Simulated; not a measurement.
# Zr2Cr4, a composed functional: a self-consistent calculation at fixed positions

Program: an electronic-structure code (development build), plane waves with its own PAW datasets. The cell is strained, with displaced atoms. It was generated, and needn't be a real material.

## Input

Lengths are in Å, energies in eV and positions fractional. Keys for the starting density, mixing and convergence are left out.

```yaml
crystal:
  lattice:
    - [0.028064, 3.682598, 3.67127]
    - [3.543749, 0.037441, 3.661893]
    - [3.498859, 3.628331, 0.082331]
  atoms:
    - { symbol: Zr, position: [0.994554, 0.003257, 0.015643] }
    - { symbol: Zr, position: [0.256074, 0.243436, 0.251078] }
    - { symbol: Cr, position: [0.628752, 0.627934, 0.614318] }
    - { symbol: Cr, position: [0.121357, 0.618486, 0.62942] }
    - { symbol: Cr, position: [0.623082, 0.627812, 0.115229] }
    - { symbol: Cr, position: [0.621594, 0.120134, 0.615761] }
kpoints:
  mp_grid: { grid: [4, 4, 5], shift: [0.5, 0.5, 0.0] }
magnetization:
  spin_polarized: false
scf:
  occupations: { method: cold, width: 0.0337 }
  lower_state_search: "off"
hamiltonian:
  pseudopotentials: { kind: paw }
  xc: { exchange: r2scan, correlation: pbe }
basis:
  ecutwfc: 500
```

## Result

- Free energy: -21916.5875 eV per cell, -3652.7646 eV per atom (its zero depends on the PAW datasets)
- Energy extrapolated to zero smearing: -21916.5873 eV per cell
- Valence electrons: 80
- k-points at the start of the run: 40
- Spin: not polarised

Electrons near each atom are the smooth valence density's integral over a sphere (radii in Å: Zr 1.40, Cr 1.40). The spheres may overlap, only waves up to 11 Å⁻¹ are summed, and the values aren't ionic charges.

| Atom | Electrons |
|---|---|
| Zr 1 | 10.10 |
| Zr 2 | 10.08 |
| Cr 3 | 13.66 |
| Cr 4 | 13.68 |
| Cr 5 | 13.72 |
| Cr 6 | 13.70 |

Long-wave Fourier components of the smooth valence density, as the integral over the cell of the density times exp(-iG·r), in electrons:

| h k l | d, Å | Re | Im |
|---|---|---|---|
| 1 1 1 | 4.199 | -6.31 | -9.83 |
| 1 0 0 | 4.155 | -8.00 | 8.17 |
| 0 1 0 | 4.144 | -7.25 | 7.83 |
| 0 0 1 | 4.074 | -8.13 | 6.68 |
| 1 0 1 | 3.636 | 0.58 | -0.13 |
| 1 1 0 | 3.624 | -1.73 | 0.04 |
| 0 1 1 | 3.507 | -0.78 | -1.11 |
| 2 1 1 | 2.600 | 9.68 | 0.72 |
| 1 2 1 | 2.546 | 9.48 | -0.57 |
| 0 1 -1 | 2.535 | 9.35 | 1.32 |
| 1 -1 0 | 2.530 | 9.33 | 0.31 |
| 1 1 2 | 2.518 | 9.20 | -1.16 |
| 1 0 -1 | 2.495 | 9.11 | -0.57 |
| 2 2 1 | 2.206 | 14.9 | -13.2 |

This state isn't known to be the ground state. Spin polarisation was switched off, and a magnetic state may lie much lower.
